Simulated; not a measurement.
# AuAgCs2Cl5, r2SCAN: a self-consistent calculation at fixed positions

Program: an electronic-structure code (development build), plane waves with its own PAW datasets. The cell is a crystal's, with a point defect. It was generated, and needn't be a real material.

## Input

Lengths are in Å, energies in eV and positions fractional. Keys for the starting density, mixing and convergence are left out.

```yaml
crystal:
  lattice:
    - [0.077555, 7.410512, -0.026794]
    - [7.386907, 0.077555, -0.024234]
    - [3.750308, 3.76402, -5.563997]
  atoms:
    - { symbol: Au, position: [0.998354, 0.995618, 0.999803] }
    - { symbol: Ag, position: [0.49606, 0.505824, 0.993091] }
    - { symbol: Cs, position: [0.74606, 0.255551, 0.504681] }
    - { symbol: Cs, position: [0.25183, 0.752563, 0.494311] }
    - { symbol: Cl, position: [0.292685, 0.299042, 0.429457] }
    - { symbol: Cl, position: [0.703524, 0.707006, 0.569041] }
    - { symbol: Cl, position: [0.211526, 0.221984, 0.998774] }
    - { symbol: Cl, position: [0.224645, 0.767132, 0.012319] }
    - { symbol: Cl, position: [0.77046, 0.767738, 0.999343] }
kpoints:
  mp_grid: { grid: [3, 3, 3], shift: [0.5, 0.0, 0.0] }
magnetization:
  spin_polarized: false
scf:
  occupations: { method: fermi_dirac, width: 0.1246 }
  lower_state_search: "off"
hamiltonian:
  pseudopotentials: { kind: paw }
  xc: r2scan
basis:
  ecutwfc: 500
```

## Result

- Free energy: -37568.1744 eV per cell, -4174.2416 eV per atom (its zero depends on the PAW datasets)
- Energy extrapolated to zero smearing: -37568.0954 eV per cell
- Valence electrons: 91
- k-points at the start of the run: 14
- Spin: not polarised

Electrons near each atom are the smooth valence density's integral over a sphere (radii in Å: Au 1.40, Ag 1.40, Cs 1.40, Cl 1.28). The spheres may overlap, only waves up to 11 Å⁻¹ are summed, and the values aren't ionic charges.

| Atom | Electrons |
|---|---|
| Au 1 | 17.82 |
| Ag 2 | 17.98 |
| Cs 3 | 6.67 |
| Cs 4 | 6.67 |
| Cl 5 | 6.21 |
| Cl 6 | 6.24 |
| Cl 7 | 6.25 |
| Cl 8 | 6.24 |
| Cl 9 | 6.22 |

Long-wave Fourier components of the smooth valence density, as its integral over the cell times exp(-iG·r), in electrons:

| h k l | d, Å | Re | Im |
|---|---|---|---|
| 1 0 1 | 6.179 | 0.37 | -6.92 |
| 0 1 1 | 6.163 | 1.30 | 6.45 |
| 1 0 0 | 6.138 | -0.71 | -6.17 |
| 0 1 0 | 6.127 | -1.51 | 7.25 |
| 0 0 1 | 5.538 | 27.0 | 0.27 |
| 1 1 1 | 5.286 | 26.5 | 0.14 |
| 1 -1 0 | 5.177 | 37.5 | -0.50 |
| 1 1 2 | 3.843 | 24.2 | 0.15 |
| 1 1 0 | 3.806 | 25.1 | -0.30 |
| 1 -1 1 | 3.783 | 33.1 | 0.75 |
| 1 -1 -1 | 3.781 | 33.3 | -1.31 |
| 2 0 1 | 3.705 | 32.6 | -0.06 |
| 0 2 1 | 3.693 | 32.3 | 0.35 |
| 1 0 2 | 3.314 | 5.64 | -5.09 |

This state isn't known to be the ground state.
